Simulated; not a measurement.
# CeC, PBEsol: a self-consistent calculation at fixed positions

Program: an electronic-structure code (development build), plane waves with its own PAW datasets. The cell is a known structure type with other elements put in, at an estimated volume. It was generated, and needn't be a real material.

## Input

Lengths are in Å, energies in eV and positions fractional. Keys for the starting density, mixing and convergence are left out.

```yaml
crystal:
  lattice:
    - [0.0, 2.656695, 2.656695]
    - [2.656695, 0.0, 2.656695]
    - [2.656695, 2.656695, 0.0]
  atoms:
    - { symbol: Ce, position: [0.0, 0.0, 0.0] }
    - { symbol: C, position: [0.5, 0.5, 0.5] }
kpoints:
  mp_grid: { grid: [6, 6, 6], shift: [0.0, 0.0, 0.0] }
magnetization:
  spin_polarized: false
scf:
  occupations: { method: fermi_dirac }
  lower_state_search: "off"
hamiltonian:
  pseudopotentials: { kind: paw }
  xc: pbesol
basis:
  ecutwfc: 420
```

## Result

- Free energy: -6731.4437 eV per cell, -3365.7219 eV per atom (its zero depends on the PAW datasets)
- Energy extrapolated to zero smearing: -6731.4098 eV per cell
- Valence electrons: 16
- k-points at the start of the run: 16
- Spin: not polarised

Electrons near each atom are the smooth valence density's integral over a sphere (radii in Å: Ce 1.40, C 1.06). The spheres may overlap, only waves up to 11 Å⁻¹ are summed, and the values aren't ionic charges.

| Atom | Electrons |
|---|---|
| Ce 1 | 9.32 |
| C 2 | 3.51 |

Long-wave Fourier components of the smooth valence density, as its integral over the cell times exp(-iG·r), in electrons:

| h k l | d, Å | Re | Im |
|---|---|---|---|
| 0 0 1 | 3.068 | 2.24 | 0.00 |
| 0 1 0 | 3.068 | 2.24 | 0.00 |
| 1 0 0 | 3.068 | 2.24 | 0.00 |
| 1 1 1 | 3.068 | 2.24 | 0.00 |
| 0 1 1 | 2.657 | 5.63 | 0.00 |
| 1 0 1 | 2.657 | 5.63 | 0.00 |
| 1 1 0 | 2.657 | 5.63 | 0.00 |
| 0 1 -1 | 1.879 | 1.95 | 0.00 |
| 1 0 -1 | 1.879 | 1.95 | 0.00 |
| 1 1 2 | 1.879 | 1.95 | 0.00 |
| 1 2 1 | 1.879 | 1.95 | 0.00 |
| 1 -1 0 | 1.879 | 1.95 | 0.00 |
| 2 1 1 | 1.879 | 1.95 | 0.00 |
| 0 1 2 | 1.602 | -0.37 | 0.00 |

This state isn't known to be the ground state.
